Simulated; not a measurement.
# Lu2Si2O7, PBE: a self-consistent calculation at fixed positions

Program: an electronic-structure code (development build), plane waves with its own PAW datasets. The cell is disordered. It was generated, and needn't be a real material.

## Input

Lengths are in Å, energies in eV and positions fractional. Keys for the starting density, mixing and convergence are left out.

```yaml
crystal:
  lattice:
    - [6.314544, 0.175865, 1.192786]
    - [0.239033, 4.558515, -1.161938]
    - [0.910985, -0.060249, 5.535833]
  atoms:
    - { symbol: Lu, position: [0.891679, 0.879338, 0.658845] }
    - { symbol: Lu, position: [0.239772, 0.862817, 0.019887] }
    - { symbol: Si, position: [0.728614, 0.918646, 0.2306] }
    - { symbol: Si, position: [0.596787, 0.432994, 0.275633] }
    - { symbol: O, position: [0.843632, 0.454345, 0.907626] }
    - { symbol: O, position: [0.822666, 0.325559, 0.464949] }
    - { symbol: O, position: [0.419421, 0.86179, 0.514353] }
    - { symbol: O, position: [0.274107, 0.424758, 0.236398] }
    - { symbol: O, position: [0.944027, 0.497205, 0.185866] }
    - { symbol: O, position: [0.391002, 0.270267, 0.595566] }
    - { symbol: O, position: [0.558153, 0.390423, 0.805549] }
kpoints:
  mp_grid: { grid: [3, 4, 4], shift: [0.5, 0.5, 0.0] }
magnetization:
  spin_polarized: false
scf:
  occupations: { method: gaussian, width: 0.0753 }
  lower_state_search: "off"
hamiltonian:
  pseudopotentials: { kind: paw }
  xc: pbe
basis:
  ecutwfc: 420
```

## Result

- Free energy: -34693.6856 eV per cell, -3153.9714 eV per atom (its zero depends on the PAW datasets)
- Energy extrapolated to zero smearing: -34693.6737 eV per cell
- Valence electrons: 100
- k-points at the start of the run: 24
- Spin: not polarised

Electrons near each atom are the smooth valence density's integral over a sphere (radii in Å: Lu 1.40, Si 1.40, O 0.95). The spheres may overlap, only waves up to 11 Å⁻¹ are summed, and the values aren't ionic charges.

| Atom | Electrons |
|---|---|
| Lu 1 | 22.58 |
| Lu 2 | 22.52 |
| Si 3 | 3.30 |
| Si 4 | 3.37 |
| O 5 | 5.46 |
| O 6 | 5.45 |
| O 7 | 5.46 |
| O 8 | 5.45 |
| O 9 | 5.45 |
| O 10 | 5.38 |
| O 11 | 5.32 |

Long-wave Fourier components of the smooth valence density, as the integral over the cell of the density times exp(-iG·r), in electrons:

| h k l | d, Å | Re | Im |
|---|---|---|---|
| 1 0 0 | 5.992 | 11.5 | -2.03 |
| 0 0 1 | 5.072 | 3.39 | 10.3 |
| 1 0 1 | 4.824 | -13.4 | -16.8 |
| 0 1 0 | 4.530 | 9.29 | 16.5 |
| 0 1 -1 | 3.957 | 3.69 | -3.81 |
| 1 1 0 | 3.854 | 14.9 | 4.05 |
| 1 -1 1 | 3.598 | -11.2 | 5.09 |
| 1 -1 0 | 3.413 | -2.23 | -20.2 |
| 1 0 -1 | 3.325 | 15.0 | -23.4 |
| 2 0 1 | 3.119 | -32.5 | -7.95 |
| 1 1 1 | 3.069 | -2.39 | -11.7 |
| 1 1 -1 | 3.068 | 24.8 | -24.2 |
| 0 1 1 | 2.997 | -8.05 | 20.3 |
| 2 0 0 | 2.996 | -12.9 | 30.3 |

This state isn't known to be the ground state.
